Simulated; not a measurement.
# FRb2Br6, PBE: a self-consistent calculation at fixed positions

Program: an electronic-structure code (development build), plane waves with its own PAW datasets. The cell is a crystal's, with a point defect. It was generated, and needn't be a real material.

## Input

Lengths are in Å, energies in eV and positions fractional. Keys for the starting density, mixing and convergence are left out.

```yaml
crystal:
  lattice:
    - [0.019366, 5.070583, 5.059804]
    - [5.088965, 0.012669, 5.066501]
    - [5.109543, 5.097858, -0.00791]
  atoms:
    - { symbol: F, position: [0.002593, 0.000673, 0.994683] }
    - { symbol: Rb, position: [0.25015, 0.249998, 0.246982] }
    - { symbol: Rb, position: [0.753149, 0.748743, 0.749011] }
    - { symbol: Br, position: [0.754529, 0.242784, 0.243058] }
    - { symbol: Br, position: [0.245783, 0.749319, 0.243711] }
    - { symbol: Br, position: [0.245024, 0.748728, 0.758107] }
    - { symbol: Br, position: [0.757715, 0.235537, 0.758427] }
    - { symbol: Br, position: [0.241492, 0.243937, 0.758841] }
    - { symbol: Br, position: [0.753094, 0.745514, 0.249245] }
kpoints:
  mp_grid: { grid: [3, 3, 3], shift: [0.5, 0.0, 0.0] }
magnetization:
  spin_polarized: false
scf:
  occupations: { method: gaussian, width: 0.1809 }
  lower_state_search: "off"
hamiltonian:
  pseudopotentials: { kind: paw }
  xc: pbe
total_charge: 1
basis:
  ecutwfc: 420
```

## Result

- Free energy: -24046.7481 eV per cell, -2671.8609 eV per atom (its zero depends on the PAW datasets)
- Energy extrapolated to zero smearing: -24046.6311 eV per cell
- Valence electrons: 66
- k-points at the start of the run: 14
- Spin: not polarised

Electrons near each atom are the smooth valence density's integral over a sphere (radii in Å: F 0.96, Rb 1.40, Br 1.40). The spheres may overlap, only waves up to 11 Å⁻¹ are summed, and the values aren't ionic charges.

| Atom | Electrons |
|---|---|
| F 1 | 6.47 |
| Rb 2 | 7.44 |
| Rb 3 | 7.44 |
| Br 4 | 5.77 |
| Br 5 | 5.76 |
| Br 6 | 5.77 |
| Br 7 | 5.76 |
| Br 8 | 5.76 |
| Br 9 | 5.77 |

Long-wave Fourier components of the smooth valence density, as its integral over the cell times exp(-iG·r), in electrons:

| h k l | d, Å | Re | Im |
|---|---|---|---|
| 0 0 1 | 5.885 | 7.95 | 0.18 |
| 1 1 1 | 5.873 | 7.30 | 0.11 |
| 0 1 0 | 5.854 | 7.18 | 0.02 |
| 1 0 0 | 5.843 | 7.76 | -0.10 |
| 0 1 1 | 5.090 | 3.34 | 0.23 |
| 1 0 1 | 5.078 | 3.37 | 0.15 |
| 1 1 0 | 5.067 | 3.33 | 0.10 |
| 1 1 2 | 3.609 | 8.51 | 0.13 |
| 0 1 -1 | 3.592 | 8.49 | -0.91 |
| 1 0 -1 | 3.591 | 8.46 | -0.90 |
| 1 2 1 | 3.591 | 8.43 | -0.09 |
| 2 1 1 | 3.582 | 8.46 | -0.32 |
| 1 -1 0 | 3.581 | 8.46 | 0.28 |
| 0 1 2 | 3.075 | 5.26 | 0.30 |

This state isn't known to be the ground state.
